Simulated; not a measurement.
# Ag2AsKO4, PBE: a self-consistent calculation at fixed positions

Program: an electronic-structure code (development build), plane waves with its own PAW datasets. The cell is a slab in vacuum. It was generated, and needn't be a real material.

## Input

Lengths are in Å, energies in eV and positions fractional. Keys for the starting density, mixing and convergence are left out.

```yaml
crystal:
  lattice:
    - [5.517704, 0.0, 0.0]
    - [-0.901248, -5.445718, 0.0]
    - [0.0, 0.0, 21.94145131]
  atoms:
    - { symbol: Ag, position: [0.697275, 0.208191, 0.42061272] }
    - { symbol: Ag, position: [0.218898, 0.693183, 0.41882754] }
    - { symbol: As, position: [0.721987, 0.698863, 0.51795738] }
    - { symbol: K, position: [0.18928, 0.183946, 0.51712731] }
    - { symbol: O, position: [0.40512, 0.734538, 0.52019869] }
    - { symbol: O, position: [0.828195, 0.845959, 0.58117246] }
    - { symbol: O, position: [0.755727, 0.404615, 0.5142209] }
    - { symbol: O, position: [0.850757, 0.824385, 0.4475142] }
kpoints:
  mp_grid: { grid: [4, 4, 1], shift: [0.5, 0.5, 0.0] }
magnetization:
  spin_polarized: false
scf:
  occupations: { method: fermi_dirac }
hamiltonian:
  pseudopotentials: { kind: paw }
  xc: pbe
basis:
  ecutwfc: 420
```

## Result

- Free energy: -23839.6846 eV per cell, -2979.9606 eV per atom (its zero depends on the PAW datasets)
- Energy extrapolated to zero smearing: -23839.6413 eV per cell
- Valence electrons: 86
- k-points at the start of the run: 8
- Spin: not polarised

Electrons near each atom are the smooth valence density's integral over a sphere (radii in Å: Ag 1.40, As 1.40, K 1.40, O 0.95). The spheres may overlap, only waves up to 11 Å⁻¹ are summed, and the values aren't ionic charges.

| Atom | Electrons |
|---|---|
| Ag 1 | 17.78 |
| Ag 2 | 17.79 |
| As 3 | 16.38 |
| K 4 | 7.82 |
| O 5 | 5.57 |
| O 6 | 5.66 |
| O 7 | 5.72 |
| O 8 | 5.62 |

Long-wave Fourier components of the smooth valence density, as its integral over the cell times exp(-iG·r), in electrons:

| h k l | d, Å | Re | Im |
|---|---|---|---|
| 0 0 1 | 21.942 | -79.3 | -13.1 |
| 0 0 2 | 10.971 | 61.1 | 21.8 |
| 0 0 3 | 7.314 | -36.8 | -23.3 |
| 0 0 4 | 5.485 | 12.7 | 17.1 |
| 0 1 0 | 5.446 | -2.01 | 17.2 |
| 1 0 0 | 5.444 | -0.15 | 17.3 |
| 0 1 1 | 5.285 | 0.52 | -15.2 |
| 0 1 -1 | 5.285 | 4.09 | -17.0 |
| 1 0 1 | 5.284 | -1.78 | -15.7 |
| 1 0 -1 | 5.284 | 2.58 | -17.1 |
| 0 1 2 | 4.878 | 0.02 | 11.9 |
| 0 1 -2 | 4.878 | -6.25 | 14.4 |
| 1 0 2 | 4.876 | 2.55 | 13.0 |
| 1 0 -2 | 4.876 | -4.70 | 14.9 |

This state isn't known to be the ground state.
